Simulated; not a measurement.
# InMn3P, PBE: a self-consistent calculation at fixed positions

Program: an electronic-structure code (development build), plane waves with its own PAW datasets. The cell is a known structure type with other elements put in, then strained and with its atoms displaced. It was generated, and needn't be a real material.

## Input

Lengths are in Å, energies in eV and positions fractional. Keys for the starting density, mixing and convergence are left out.

```yaml
crystal:
  lattice:
    - [4.3773, -0.005826, -0.013872]
    - [-0.005826, 4.333107, -0.012725]
    - [-0.013872, -0.012725, 4.354889]
  atoms:
    - { symbol: In, position: [0.015876, 0.002079, 0.031112] }
    - { symbol: Mn, position: [0.983289, 0.498892, 0.509723] }
    - { symbol: Mn, position: [0.489689, 0.97487, 0.529709] }
    - { symbol: Mn, position: [0.488745, 0.507118, 0.993367] }
    - { symbol: P, position: [0.467536, 0.485009, 0.448991] }
kpoints:
  mp_grid: { grid: [4, 4, 4], shift: [0.5, 0.5, 0.5] }
magnetization:
  spin_polarized: false
scf:
  occupations: { method: fermi_dirac }
  lower_state_search: "off"
hamiltonian:
  pseudopotentials: { kind: paw }
  xc: pbe
basis:
  ecutwfc: 420
```

## Result

- Free energy: -18047.7105 eV per cell, -3609.5421 eV per atom (its zero depends on the PAW datasets)
- Energy extrapolated to zero smearing: -18047.5403 eV per cell
- Valence electrons: 63
- k-points at the start of the run: 32
- Spin: not polarised

Electrons near each atom are the smooth valence density's integral over a sphere (radii in Å: In 1.40, Mn 1.40, P 1.39). The spheres may overlap, only waves up to 11 Å⁻¹ are summed, and the values aren't ionic charges.

| Atom | Electrons |
|---|---|
| In 1 | 11.34 |
| Mn 2 | 14.57 |
| Mn 3 | 14.59 |
| Mn 4 | 14.70 |
| P 5 | 5.87 |

Long-wave Fourier components of the smooth valence density, as its integral over the cell times exp(-iG·r), in electrons:

| h k l | d, Å | Re | Im |
|---|---|---|---|
| 1 0 0 | 4.377 | -5.80 | -1.99 |
| 0 0 1 | 4.355 | -5.59 | 0.71 |
| 0 1 0 | 4.333 | -5.92 | 2.03 |
| 1 0 -1 | 3.097 | -1.17 | 1.08 |
| 1 -1 0 | 3.084 | -0.94 | 0.75 |
| 0 1 -1 | 3.081 | -0.49 | -1.03 |
| 1 0 1 | 3.077 | -1.56 | -4.18 |
| 1 1 0 | 3.075 | -0.75 | -3.56 |
| 0 1 1 | 3.063 | -1.33 | -1.04 |
| 1 1 -1 | 2.522 | 31.9 | 5.69 |
| 1 -1 -1 | 2.517 | 32.5 | 3.92 |
| 1 -1 1 | 2.516 | 32.1 | -3.04 |
| 1 1 1 | 2.502 | 32.5 | -1.16 |
| 2 0 0 | 2.189 | 30.0 | 3.09 |

This state isn't known to be the ground state.
